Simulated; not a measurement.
# F6NaMnCs2, PBEsol: a self-consistent calculation at fixed positions

Program: an electronic-structure code (development build), plane waves with its own PAW datasets. The cell is strained, with displaced atoms. It was generated, and needn't be a real material.

## Input

Lengths are in Å, energies in eV and positions fractional. Keys for the starting density, mixing and convergence are left out.

```yaml
crystal:
  lattice:
    - [-0.071366, 4.423111, 4.347105]
    - [4.251035, 0.036353, 4.239386]
    - [4.294583, 4.358939, -0.007195]
  atoms:
    - { symbol: F, position: [0.770924, 0.210567, 0.209455], spin: 0.0 }
    - { symbol: F, position: [0.215702, 0.795485, 0.210884], spin: 0.0 }
    - { symbol: F, position: [0.203721, 0.792343, 0.788058], spin: 0.0 }
    - { symbol: F, position: [0.777433, 0.218775, 0.775647], spin: 0.0 }
    - { symbol: F, position: [0.204102, 0.22901, 0.758481], spin: 0.0 }
    - { symbol: F, position: [0.764539, 0.798358, 0.225818], spin: 0.0 }
    - { symbol: Na, position: [0.518841, 0.494037, 0.474044], spin: 0.0 }
    - { symbol: Mn, position: [0.003524, 0.014177, 0.022565], spin: 4.5 }
    - { symbol: Cs, position: [0.247453, 0.266815, 0.273677], spin: 0.0 }
    - { symbol: Cs, position: [0.75926, 0.732835, 0.76835], spin: 0.0 }
kpoints:
  mp_grid: { grid: [4, 4, 4], shift: [0.0, 0.0, 0.0] }
magnetization:
  spin_polarized: true
scf:
  occupations: { method: gaussian, width: 0.0781 }
hamiltonian:
  pseudopotentials: { kind: paw }
  xc: pbesol
basis:
  ecutwfc: 420
```

## Result

- Free energy: -21327.6401 eV per cell, -2132.7640 eV per atom (its zero depends on the PAW datasets)
- Energy extrapolated to zero smearing: -21327.6348 eV per cell
- Valence electrons: 84
- k-points at the start of the run: 36
- Spin: collinear
- Total spin moment of the cell: about 4.0 μB

Electrons near each atom are the smooth valence density's integral over a sphere (radii in Å: F 0.96, Na 1.40, Mn 1.40, Cs 1.40). The spheres may overlap, only waves up to 11 Å⁻¹ are summed, and the values aren't ionic charges. The spin moments are the program's own, from other spheres that don't overlap.

| Atom | Electrons | Spin moment, μB |
|---|---|---|
| F 1 | 6.81 | 0.06 |
| F 2 | 6.77 | 0.09 |
| F 3 | 6.69 | 0.00 |
| F 4 | 6.69 | 0.03 |
| F 5 | 6.75 | 0.08 |
| F 6 | 6.71 | 0.04 |
| Na 7 | 8.25 | 0.01 |
| Mn 8 | 16.33 | 2.89 |
| Cs 9 | 6.72 | 0.00 |
| Cs 10 | 6.72 | 0.00 |

Long-wave Fourier components of the smooth valence density, as its integral over the cell times exp(-iG·r), in electrons:

| h k l | d, Å | Re | Im |
|---|---|---|---|
| 1 0 0 | 5.089 | 13.1 | 1.18 |
| 0 0 1 | 4.990 | 11.8 | -2.68 |
| 1 1 1 | 4.977 | 15.2 | -3.13 |
| 0 1 0 | 4.922 | 12.8 | -1.78 |
| 1 0 1 | 4.372 | 22.5 | 2.16 |
| 0 1 1 | 4.307 | 23.2 | -0.41 |
| 1 1 0 | 4.295 | 22.7 | -1.28 |
| 2 1 1 | 3.100 | 13.7 | -4.42 |
| 1 0 -1 | 3.083 | 13.5 | -1.42 |
| 1 -1 0 | 3.078 | 14.2 | 0.01 |
| 1 1 2 | 3.059 | 12.9 | -4.32 |
| 0 1 -1 | 3.029 | 13.5 | 2.61 |
| 1 2 1 | 3.002 | 14.1 | -4.21 |
| 2 0 1 | 2.656 | 1.53 | -0.77 |

This state isn't known to be the ground state.
